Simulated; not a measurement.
# Ti2Co4Sn2, PBE: a self-consistent calculation at fixed positions

Program: an electronic-structure code (development build), plane waves with its own PAW datasets. The cell is strained, with displaced atoms. It was generated, and needn't be a real material.

## Input

Lengths are in Å, energies in eV and positions fractional. Keys for the starting density, mixing and convergence are left out.

```yaml
crystal:
  lattice:
    - [-3.1119, 6.162593, 3.150408]
    - [3.015945, 0.046409, 2.961635]
    - [3.055976, 3.050145, 0.006378]
  atoms:
    - { symbol: Ti, position: [0.24687, 0.755693, 0.522326] }
    - { symbol: Ti, position: [0.769832, 0.157172, 0.566003] }
    - { symbol: Co, position: [0.406615, 0.15714, 0.703433] }
    - { symbol: Co, position: [0.874282, 0.629568, 0.772542] }
    - { symbol: Sn, position: [0.012525, 0.988957, 0.018256] }
    - { symbol: Sn, position: [0.510879, 0.505647, 0.991826] }
    - { symbol: Co, position: [0.169019, 0.338893, 0.17145] }
    - { symbol: Co, position: [0.621498, 0.926096, 0.212901] }
kpoints:
  mp_grid: { grid: [3, 5, 5], shift: [0.5, 0.5, 0.5] }
magnetization:
  spin_polarized: false
scf:
  occupations: { method: fermi_dirac }
  lower_state_search: "off"
hamiltonian:
  pseudopotentials: { kind: paw }
  xc: pbe
basis:
  ecutwfc: 420
```

## Result

- Free energy: -37553.4679 eV per cell, -4694.1835 eV per atom (its zero depends on the PAW datasets)
- Energy extrapolated to zero smearing: -37553.3448 eV per cell
- Valence electrons: 120
- k-points at the start of the run: 38
- Spin: not polarised

Electrons near each atom are the smooth valence density's integral over a sphere (radii in Å: Ti 1.40, Co 1.39, Sn 1.40). The spheres may overlap, only waves up to 11 Å⁻¹ are summed, and the values aren't ionic charges.

| Atom | Electrons |
|---|---|
| Ti 1 | 11.19 |
| Ti 2 | 11.28 |
| Co 3 | 16.88 |
| Co 4 | 17.04 |
| Sn 5 | 12.61 |
| Sn 6 | 12.77 |
| Co 7 | 17.16 |
| Co 8 | 16.95 |

Long-wave Fourier components of the smooth valence density, as the integral over the cell of the density times exp(-iG·r), in electrons:

| h k l | d, Å | Re | Im |
|---|---|---|---|
| 1 0 0 | 7.172 | -4.31 | -0.62 |
| 0 1 1 | 3.662 | -10.3 | -7.67 |
| 1 0 1 | 3.651 | -1.67 | 1.94 |
| 2 0 0 | 3.586 | 0.77 | -0.05 |
| 0 1 0 | 3.575 | 8.05 | -4.62 |
| 1 1 1 | 3.511 | -6.60 | -1.80 |
| 0 0 1 | 3.501 | 10.4 | 5.19 |
| 1 -1 0 | 3.439 | 6.42 | 0.73 |
| 1 -1 -1 | 3.059 | -13.5 | 9.13 |
| 2 0 1 | 3.053 | -21.0 | -8.07 |
| 1 1 0 | 3.003 | -18.9 | 11.9 |
| 2 1 1 | 2.811 | -0.11 | 1.99 |
| 1 0 -1 | 2.805 | 9.19 | -0.69 |
| 2 -1 0 | 2.777 | 3.66 | -7.94 |

This state isn't known to be the ground state. Spin polarisation was switched off, and a magnetic state may lie much lower.
